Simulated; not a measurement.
# Ba6Co3O18W3, PBE +U: a self-consistent calculation at fixed positions

Program: an electronic-structure code (development build), plane waves with its own PAW datasets. The cell is a slab in vacuum. It was generated, and needn't be a real material.

## Input

Lengths are in Å, energies in eV and positions fractional. Keys for the starting density, mixing and convergence are left out.

```yaml
crystal:
  lattice:
    - [5.676248, 0.0, 0.0]
    - [-0.137351, 8.035448, 0.0]
    - [0.0, 0.0, 24.2627708]
  atoms:
    - { symbol: Ba, position: [0.62695, 0.36907, 0.35033097] }
    - { symbol: Ba, position: [0.113147, 0.875262, 0.4707475] }
    - { symbol: Ba, position: [0.626219, 0.38587, 0.58914143] }
    - { symbol: Ba, position: [0.618277, 0.865013, 0.35660272] }
    - { symbol: Ba, position: [0.123675, 0.374845, 0.47074946] }
    - { symbol: Ba, position: [0.633462, 0.879991, 0.58827787] }
    - { symbol: Co, position: [0.115143, 0.119546, 0.35710086] }
    - { symbol: Co, position: [0.606669, 0.620001, 0.47037357] }
    - { symbol: Co, position: [0.123964, 0.126869, 0.58837135] }
    - { symbol: O, position: [0.132336, 0.381946, 0.35231108] }
    - { symbol: O, position: [0.631341, 0.889678, 0.47114496] }
    - { symbol: O, position: [0.132287, 0.386672, 0.58552703] }
    - { symbol: O, position: [0.375147, 0.120995, 0.41317077] }
    - { symbol: O, position: [0.886325, 0.631508, 0.53030368] }
    - { symbol: O, position: [0.390255, 0.129132, 0.64966903] }
    - { symbol: O, position: [0.108436, 0.861283, 0.35485992] }
    - { symbol: O, position: [0.614014, 0.362609, 0.46778159] }
    - { symbol: O, position: [0.124893, 0.864135, 0.58519233] }
    - { symbol: O, position: [0.344781, 0.61813, 0.41049903] }
    - { symbol: O, position: [0.861503, 0.129396, 0.52775222] }
    - { symbol: O, position: [0.365097, 0.627574, 0.64130996] }
    - { symbol: O, position: [0.870308, 0.615688, 0.41166591] }
    - { symbol: O, position: [0.397739, 0.126779, 0.52660038] }
    - { symbol: O, position: [0.886133, 0.629264, 0.64279716] }
    - { symbol: O, position: [0.860691, 0.1224, 0.4140376] }
    - { symbol: O, position: [0.350705, 0.632047, 0.53056059] }
    - { symbol: O, position: [0.86012, 0.129543, 0.64785824] }
    - { symbol: W, position: [0.114152, 0.61997, 0.35237122] }
    - { symbol: W, position: [0.615932, 0.13813, 0.46939953] }
    - { symbol: W, position: [0.120783, 0.638854, 0.58749537] }
kpoints:
  mp_grid: { grid: [3, 3, 1], shift: [0.5, 0.5, 0.0] }
magnetization:
  spin_polarized: false
scf:
  occupations: { method: fermi_dirac, width: 0.0185 }
  lower_state_search: "off"
hamiltonian:
  pseudopotentials: { kind: paw }
  xc: pbe
  hubbard:
    projectors: all-electron-ortho-atomic
    sites:
      - { species: Co, l: d, u_eff: 4.93 }
      - { species: W, l: d, u_eff: 0.94 }
efield:
  axis: 3
  dipole_correction: true
basis:
  ecutwfc: 420
```

## Result

- Free energy: -92438.4349 eV per cell, -3081.2812 eV per atom (its zero depends on the PAW datasets)
- Energy extrapolated to zero smearing: -92438.4158 eV per cell
- Valence electrons: 261
- k-points at the start of the run: 5
- Spin: not polarised

Electrons near each atom are the smooth valence density's integral over a sphere (radii in Å: Ba 1.40, Co 1.39, O 0.95, W 1.40). The spheres may overlap, only waves up to 11 Å⁻¹ are summed, and the values aren't ionic charges.

| Atom | Electrons |
|---|---|
| Ba 1 | 7.37 |
| Ba 2 | 7.44 |
| Ba 3 | 7.39 |
| Ba 4 | 7.39 |
| Ba 5 | 7.44 |
| Ba 6 | 7.40 |
| Co 7 | 16.62 |
| Co 8 | 16.57 |
| Co 9 | 16.45 |
| O 10 | 5.69 |
| O 11 | 5.70 |
| O 12 | 5.65 |
| O 13 | 5.74 |
| O 14 | 5.73 |
| O 15 | 5.29 |
| O 16 | 5.69 |
| O 17 | 5.82 |
| O 18 | 5.79 |
| O 19 | 5.70 |
| O 20 | 5.70 |
| O 21 | 5.58 |
| O 22 | 5.67 |
| O 23 | 5.75 |
| O 24 | 5.59 |
| O 25 | 5.75 |
| O 26 | 5.76 |
| O 27 | 5.31 |
| W 28 | 12.88 |
| W 29 | 13.66 |
| W 30 | 13.72 |

Eigenvalues of the Hubbard occupation matrices (for one spin):

- Co 7 3d: 0.11 0.89 0.97 0.98 0.98
- Co 8 3d: 0.22 0.53 0.99 0.99 0.99
- Co 9 3d: 0.31 0.39 0.99 0.99 0.99
- W 28 5d: 0.33 0.34 0.36 0.44 0.63
- W 29 5d: 0.38 0.39 0.39 0.40 0.40
- W 30 5d: 0.37 0.38 0.39 0.40 0.41

Long-wave Fourier components of the smooth valence density, as its integral over the cell times exp(-iG·r), in electrons:

| h k l | d, Å | Re | Im |
|---|---|---|---|
| 0 0 1 | 24.263 | -211 | -17.4 |
| 0 0 2 | 12.131 | 94.3 | 16.4 |
| 0 0 3 | 8.088 | 12.4 | 1.97 |
| 0 1 0 | 8.035 | 1.22 | -2.08 |
| 0 1 1 | 7.628 | -1.22 | 2.02 |
| 0 1 -1 | 7.628 | -0.07 | 0.07 |
| 0 1 2 | 6.699 | -0.11 | 0.57 |
| 0 1 -2 | 6.699 | -2.38 | 2.29 |
| 0 0 4 | 6.066 | -54.4 | -18.3 |
| 0 1 3 | 5.700 | 3.16 | -2.92 |
| 0 1 -3 | 5.700 | 4.87 | -4.50 |
| 1 0 0 | 5.675 | 17.6 | -16.7 |
| 1 0 1 | 5.526 | -9.82 | 6.07 |
| 1 0 -1 | 5.526 | -6.99 | 11.0 |

This state isn't known to be the ground state.
